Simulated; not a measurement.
# Bi2YIO4, a composed functional: a self-consistent calculation at fixed positions

Program: an electronic-structure code (development build), plane waves with its own PAW datasets. The cell matches entry 1526549 of the Crystallography Open Database, at 1.045 times its volume per atom.

## Input

Lengths are in Å, energies in eV and positions fractional. Keys for the starting density, mixing and convergence are left out.

```yaml
crystal:
  lattice:
    - [3.955019, 0.0, 0.0]
    - [0.0, 3.955019, 0.0]
    - [0.0, 0.0, 9.692469]
  atoms:
    - { symbol: Bi, position: [0.5, 0.5, 0.7414] }
    - { symbol: Bi, position: [0.5, 0.5, 0.2586] }
    - { symbol: "Y", position: [0.0, 0.0, 0.0] }
    - { symbol: I, position: [0.0, 0.0, 0.5] }
    - { symbol: O, position: [0.5, 0.0, 0.858] }
    - { symbol: O, position: [0.0, 0.5, 0.858] }
    - { symbol: O, position: [0.5, 0.0, 0.142] }
    - { symbol: O, position: [0.0, 0.5, 0.142] }
kpoints:
  mp_grid: { grid: [5, 5, 2], shift: [0.0, 0.0, 0.0] }
magnetization:
  spin_polarized: false
scf:
  occupations: { method: fermi_dirac, width: 0.0754 }
  lower_state_search: "off"
hamiltonian:
  pseudopotentials: { kind: paw }
  xc: { exchange: b88, correlation: lda }
basis:
  ecutwfc: 420
```

## Result

- Free energy: -38892.0906 eV per cell, -4861.5113 eV per atom (its zero depends on the PAW datasets)
- Energy extrapolated to zero smearing: -38892.0906 eV per cell
- Valence electrons: 82
- k-points at the start of the run: 12
- Spin: not polarised

Electrons near each atom are the smooth valence density's integral over a sphere (radii in Å: Bi 1.40, Y 1.40, I 1.40, O 0.95). The spheres may overlap, only waves up to 11 Å⁻¹ are summed, and the values aren't ionic charges.

| Atom | Electrons |
|---|---|
| Bi 1 | 12.68 |
| Bi 2 | 12.68 |
| Y 3 | 8.83 |
| I 4 | 15.20 |
| O 5 | 5.71 |
| O 6 | 5.71 |
| O 7 | 5.71 |
| O 8 | 5.71 |

Long-wave Fourier components of the smooth valence density, as the integral over the cell of the density times exp(-iG·r), in electrons:

| h k l | d, Å | Re | Im |
|---|---|---|---|
| 0 0 1 | 9.693 | 7.21 | 0.00 |
| 0 0 2 | 4.846 | -5.38 | 0.00 |
| 0 1 0 | 3.955 | -0.50 | 0.00 |
| 1 0 0 | 3.955 | -0.50 | 0.00 |
| 0 1 1 | 3.662 | -4.28 | 0.00 |
| 0 1 -1 | 3.662 | -4.28 | 0.00 |
| 1 0 1 | 3.662 | -4.28 | 0.00 |
| 1 0 -1 | 3.662 | -4.28 | 0.00 |
| 0 0 3 | 3.231 | -19.4 | 0.00 |
| 0 1 2 | 3.064 | 31.7 | 0.00 |
| 0 1 -2 | 3.064 | 31.7 | 0.00 |
| 1 0 2 | 3.064 | 31.7 | 0.00 |
| 1 0 -2 | 3.064 | 31.7 | 0.00 |
| 1 1 0 | 2.797 | 11.5 | 0.00 |

This state isn't known to be the ground state.
